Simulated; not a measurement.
# Cs2Ag6Se4, PBE: a self-consistent calculation at fixed positions

Program: an electronic-structure code (development build), plane waves with its own PAW datasets. The cell is strained, with displaced atoms. It was generated, and needn't be a real material.

## Input

Lengths are in Å, energies in eV and positions fractional. Keys for the starting density, mixing and convergence are left out.

```yaml
crystal:
  lattice:
    - [4.9e-05, 4.428328, -0.028122]
    - [8.441837, -2.214071, 0.147051]
    - [3.39359, 0.053216, -8.158378]
  atoms:
    - { symbol: Cs, position: [0.13012, 0.253831, 0.970323] }
    - { symbol: Cs, position: [0.850655, 0.732549, 0.049176] }
    - { symbol: Ag, position: [0.600249, 0.17299, 0.362462] }
    - { symbol: Ag, position: [0.420156, 0.818682, 0.634335] }
    - { symbol: Se, position: [0.51364, 0.037432, 0.767985] }
    - { symbol: Se, position: [0.467606, 0.963742, 0.230208] }
    - { symbol: Ag, position: [0.032909, 0.101267, 0.601696] }
    - { symbol: Ag, position: [0.925042, 0.869928, 0.40157] }
    - { symbol: Se, position: [0.220846, 0.396162, 0.310088] }
    - { symbol: Se, position: [0.803905, 0.600014, 0.694303] }
    - { symbol: Ag, position: [0.69573, 0.379768, 0.55009] }
    - { symbol: Ag, position: [0.287944, 0.610016, 0.447183] }
kpoints:
  mp_grid: { grid: [4, 3, 3], shift: [0.0, 0.0, 0.5] }
magnetization:
  spin_polarized: false
scf:
  occupations: { method: fermi_dirac }
  lower_state_search: "off"
hamiltonian:
  pseudopotentials: { kind: paw }
  xc: pbe
basis:
  ecutwfc: 420
```

## Result

- Free energy: -78766.0358 eV per cell, -6563.8363 eV per atom (its zero depends on the PAW datasets)
- Energy extrapolated to zero smearing: -78766.0300 eV per cell
- Valence electrons: 196
- k-points at the start of the run: 19
- Spin: not polarised

Electrons near each atom are the smooth valence density's integral over a sphere (radii in Å: Cs 1.40, Ag 1.40, Se 1.40). The spheres may overlap, only waves up to 11 Å⁻¹ are summed, and the values aren't ionic charges.

| Atom | Electrons |
|---|---|
| Cs 1 | 6.71 |
| Cs 2 | 6.71 |
| Ag 3 | 18.07 |
| Ag 4 | 18.06 |
| Se 5 | 15.08 |
| Se 6 | 15.10 |
| Ag 7 | 18.07 |
| Ag 8 | 18.08 |
| Se 9 | 15.00 |
| Se 10 | 14.97 |
| Ag 11 | 18.03 |
| Ag 12 | 18.06 |

Long-wave Fourier components of the smooth valence density, as the integral over the cell of the density times exp(-iG·r), in electrons:

| h k l | d, Å | Re | Im |
|---|---|---|---|
| 0 0 1 | 8.210 | -78.8 | -0.95 |
| 0 1 0 | 7.845 | 19.7 | 1.51 |
| 0 1 1 | 7.141 | -4.38 | -0.52 |
| 0 1 -1 | 4.848 | 13.2 | -2.37 |
| 0 1 2 | 4.359 | -10.6 | -2.13 |
| 1 -1 0 | 4.267 | -19.7 | 0.94 |
| 1 0 0 | 4.256 | -18.6 | 3.36 |
| 0 2 1 | 4.193 | 20.6 | 1.13 |
| 0 0 2 | 4.105 | -6.76 | -0.65 |
| 1 0 1 | 3.966 | -13.5 | -1.78 |
| 1 -1 -1 | 3.931 | -6.63 | -1.35 |
| 0 2 0 | 3.923 | 9.93 | -0.84 |
| 1 -1 1 | 3.657 | 18.2 | -2.82 |
| 1 0 -1 | 3.616 | 17.4 | -4.30 |

This state isn't known to be the ground state.
